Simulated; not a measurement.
# C2OSeF2H4, a composed functional: a self-consistent calculation at fixed positions

Program: an electronic-structure code (development build), plane waves with its own PAW datasets. The system is an isolated atom, molecule or cluster in a periodic box.

## Input

Lengths are in Å, energies in eV and positions fractional. Keys for the starting density, mixing and convergence are left out.

```yaml
crystal:
  lattice:
    - [11.352563, 0.0, 0.0]
    - [0.0, 11.616603, 0.0]
    - [0.0, 0.0, 11.909268]
  atoms:
    - { symbol: C, position: [0.559549948, 0.437846357, 0.443857742] }
    - { symbol: C, position: [0.460384291, 0.524788088, 0.435092351] }
    - { symbol: O, position: [0.363108832, 0.497793229, 0.504593064] }
    - { symbol: Se, position: [0.394708349, 0.531734317, 0.653864899] }
    - { symbol: F, position: [0.636891168, 0.47419611, 0.51931563] }
    - { symbol: H, position: [0.52452625, 0.354855533, 0.465280577] }
    - { symbol: F, position: [0.611297627, 0.430320832, 0.346135101] }
    - { symbol: H, position: [0.432325344, 0.533431877, 0.350239031] }
    - { symbol: H, position: [0.494623752, 0.606497873, 0.458686149] }
    - { symbol: H, position: [0.449472819, 0.645144467, 0.628995016] }
kpoints:
  mp_grid: { grid: [1, 1, 1], shift: [0, 0, 0] }
magnetization:
  spin_polarized: false
scf:
  occupations: { method: fermi_dirac, width: 0.0643 }
hamiltonian:
  pseudopotentials: { kind: paw }
  xc:
    exchange: hjs_pbesol
    correlation: pbesol
    exx: { coeff: 0.335, omega: 0.291 }
basis:
  ecutwfc: 420
```

## Result

- Free energy: -8170.1414 eV per cell, -817.0141 eV per atom (its zero depends on the PAW datasets)
- Valence electrons: 48
- k-points at the start of the run: 1
- Spin: not polarised

Electrons near each atom are the smooth valence density's integral over a sphere (radii in Å: C 1.06, O 0.95, Se 1.40, F 0.96, H 0.66). The spheres may overlap, only waves up to 11 Å⁻¹ are summed, and the values aren't ionic charges.

| Atom | Electrons |
|---|---|
| C 1 | 5.64 |
| C 2 | 4.92 |
| O 3 | 5.83 |
| Se 4 | 15.28 |
| F 5 | 6.92 |
| H 6 | 0.92 |
| F 7 | 6.95 |
| H 8 | 0.91 |
| H 9 | 0.92 |
| H 10 | 0.69 |

Long-wave Fourier components of the smooth valence density, as its integral over the cell times exp(-iG·r), in electrons:

| h k l | d, Å | Re | Im |
|---|---|---|---|
| 0 0 1 | 11.909 | -35.7 | 4.73 |
| 0 1 0 | 11.617 | -44.4 | -1.17 |
| 1 0 0 | 11.353 | -36.6 | -4.41 |
| 0 1 1 | 8.316 | 27.8 | -3.42 |
| 0 1 -1 | 8.316 | 38.4 | 6.26 |
| 1 0 1 | 8.217 | 37.8 | -1.07 |
| 1 0 -1 | 8.217 | 16.3 | 5.04 |
| 1 1 0 | 8.119 | 39.2 | 5.22 |
| 1 -1 0 | 8.119 | 28.1 | 3.81 |
| 1 1 1 | 6.708 | -34.4 | 0.06 |
| 1 1 -1 | 6.708 | -22.8 | -6.15 |
| 1 -1 1 | 6.708 | -35.2 | 2.06 |
| 1 -1 -1 | 6.708 | -7.27 | -4.42 |
| 0 0 2 | 5.955 | 10.7 | -3.71 |

This state isn't known to be the ground state.
